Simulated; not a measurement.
# Fe2Cr4O8, PBE +U: a self-consistent calculation at fixed positions

Program: an electronic-structure code (development build), plane waves with its own PAW datasets. The cell matches entry 9017077 of the Crystallography Open Database, at 1.011 times its volume per atom.

## Input

Lengths are in Å, energies in eV and positions fractional. Keys for the starting density, mixing and convergence are left out.

```yaml
crystal:
  lattice:
    - [1.44769604, 4.77842483, 0.0]
    - [1.44769604, -4.77842483, 0.0]
    - [0.0, 0.0, -9.79023244]
  atoms:
    - { symbol: Fe, position: [0.1128, 0.8872, 0.75] }
    - { symbol: Fe, position: [0.8872, 0.1128, 0.25] }
    - { symbol: Cr, position: [0.3686, 0.6314, 0.9286] }
    - { symbol: Cr, position: [0.6314, 0.3686, 0.4286] }
    - { symbol: Cr, position: [0.6314, 0.3686, 0.0714] }
    - { symbol: Cr, position: [0.3686, 0.6314, 0.5714] }
    - { symbol: O, position: [0.0, 0.0, 0.0] }
    - { symbol: O, position: [0.0, 0.0, 0.5] }
    - { symbol: O, position: [0.4656, 0.5344, 0.75] }
    - { symbol: O, position: [0.5344, 0.4656, 0.25] }
    - { symbol: O, position: [0.264, 0.736, 0.3891] }
    - { symbol: O, position: [0.736, 0.264, 0.8891] }
    - { symbol: O, position: [0.736, 0.264, 0.6109] }
    - { symbol: O, position: [0.264, 0.736, 0.1109] }
kpoints:
  mp_grid: { grid: [6, 6, 2], shift: [0.0, 0.0, 0.5] }
magnetization:
  spin_polarized: true
scf:
  occupations: { method: cold, width: 0.0136 }
hamiltonian:
  pseudopotentials: { kind: paw }
  xc: pbe
  hubbard: { projectors: atomic, sites: [{ species: Fe, l: d, u_eff: 2.05 }] }
basis:
  ecutwfc: 420
```

## Result

- Free energy: -27011.9841 eV per cell, -1929.4274 eV per atom (its zero depends on the PAW datasets)
- Energy extrapolated to zero smearing: -27011.9841 eV per cell
- Valence electrons: 136
- k-points at the start of the run: 36 (the crystal's symmetry wasn't imposed)
- Spin: collinear
- Total spin moment of the cell: about 0.0 μB

Electrons near each atom are the smooth valence density's integral over a sphere (radii in Å: Fe 1.40, Cr 1.40, O 0.95). The spheres may overlap, only waves up to 11 Å⁻¹ are summed, and the values aren't ionic charges. The spin moments are the program's own, from other spheres that don't overlap.

| Atom | Electrons | Spin moment, μB |
|---|---|---|
| Fe 1 | 15.35 | -3.27 |
| Fe 2 | 15.35 | 3.27 |
| Cr 3 | 14.05 | 2.27 |
| Cr 4 | 14.05 | -2.27 |
| Cr 5 | 14.05 | -2.27 |
| Cr 6 | 14.05 | 2.27 |
| O 7 | 5.74 | 0.00 |
| O 8 | 5.74 | 0.00 |
| O 9 | 5.76 | -0.09 |
| O 10 | 5.76 | 0.09 |
| O 11 | 5.74 | 0.01 |
| O 12 | 5.74 | -0.01 |
| O 13 | 5.74 | -0.01 |
| O 14 | 5.74 | 0.01 |

Long-wave Fourier components of the smooth valence density, as the integral over the cell of the density times exp(-iG·r), in electrons:

| h k l | d, Å | Re | Im |
|---|---|---|---|
| 0 0 2 | 4.895 | 5.44 | 0.00 |
| 1 -1 0 | 4.778 | -0.17 | 0.03 |
| 1 -1 1 | 4.294 | 4.75 | -0.01 |
| 1 -1 -1 | 4.294 | -4.75 | 0.01 |
| 1 -1 2 | 3.419 | -8.21 | -0.03 |
| 1 -1 -2 | 3.419 | -8.21 | -0.03 |
| 0 0 3 | 3.263 | 0.00 | -0.04 |
| 0 1 0 | 2.771 | -8.68 | 0.04 |
| 1 0 0 | 2.771 | -8.69 | -0.04 |
| 1 -1 3 | 2.695 | -48.5 | 0.01 |
| 1 -1 -3 | 2.695 | 48.5 | -0.01 |
| 0 1 1 | 2.666 | -15.9 | 0.04 |
| 0 1 -1 | 2.666 | 15.9 | -0.04 |
| 1 0 1 | 2.666 | 15.9 | 0.04 |

A later search on this cell and these settings reached a state 2.0 meV per atom lower, so the state above isn't the ground state.
